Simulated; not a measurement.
# Cd3Zr, PBE with spin-orbit coupling: a self-consistent calculation at fixed positions

Program: an electronic-structure code (development build), plane waves with its own PAW datasets. The cell is strained, with displaced atoms. It was generated, and needn't be a real material.

## Input

Lengths are in Å, energies in eV and positions fractional. Keys for the starting density, mixing and convergence are left out.

```yaml
crystal:
  lattice:
    - [4.485727, 0.066308, -0.011991]
    - [0.066308, 4.511001, -0.025254]
    - [-0.011697, -0.024636, 4.322997]
  atoms:
    - { symbol: Cd, position: [0.987532, 0.484223, 0.492974] }
    - { symbol: Cd, position: [0.482821, 0.986419, 0.493541] }
    - { symbol: Cd, position: [0.505165, 0.516436, 0.030977] }
    - { symbol: Zr, position: [0.001774, 0.996874, 0.006158] }
kpoints:
  mp_grid: { grid: [4, 4, 4], shift: [0.0, 0.0, 0.5] }
magnetization:
  noncollinear: true
  spin_orbit: true
scf:
  occupations: { method: cold, width: 0.0723 }
hamiltonian:
  pseudopotentials: { kind: paw_fr }
  xc: pbe
basis:
  ecutwfc: 420
```

## Result

- Free energy: -28956.4145 eV per cell, -7239.1036 eV per atom (its zero depends on the PAW datasets)
- Energy extrapolated to zero smearing: -28956.4137 eV per cell
- Valence electrons: 72
- k-points at the start of the run: 32
- Spin: spinor wavefunctions, with every site's spin moment under 0.01 μB

Electrons near each atom are the smooth valence density's integral over a sphere (radii in Å: Cd 1.40, Zr 1.40). The spheres may overlap, only waves up to 11 Å⁻¹ are summed, and the values aren't ionic charges.

| Atom | Electrons |
|---|---|
| Cd 1 | 18.81 |
| Cd 2 | 18.82 |
| Cd 3 | 18.81 |
| Zr 4 | 9.87 |

Long-wave Fourier components of the smooth valence density, as its integral over the cell times exp(-iG·r), in electrons:

| h k l | d, Å | Re | Im |
|---|---|---|---|
| 0 1 0 | 4.509 | -7.93 | 1.64 |
| 1 0 0 | 4.484 | -7.99 | -0.05 |
| 0 0 1 | 4.323 | -8.33 | -4.85 |
| 1 1 0 | 3.228 | -7.43 | -7.06 |
| 0 1 -1 | 3.138 | -7.72 | -0.75 |
| 1 -1 0 | 3.134 | -7.78 | 0.76 |
| 1 0 -1 | 3.120 | -7.60 | -1.60 |
| 1 0 1 | 3.104 | -7.45 | 3.14 |
| 0 1 1 | 3.103 | -7.17 | 4.16 |
| 1 1 -1 | 2.601 | 40.7 | 4.38 |
| 1 1 1 | 2.572 | 39.3 | 1.38 |
| 1 -1 1 | 2.542 | 40.0 | -0.76 |
| 1 -1 -1 | 2.532 | 39.5 | 2.15 |
| 0 2 0 | 2.255 | 35.0 | 1.87 |

This state isn't known to be the ground state.
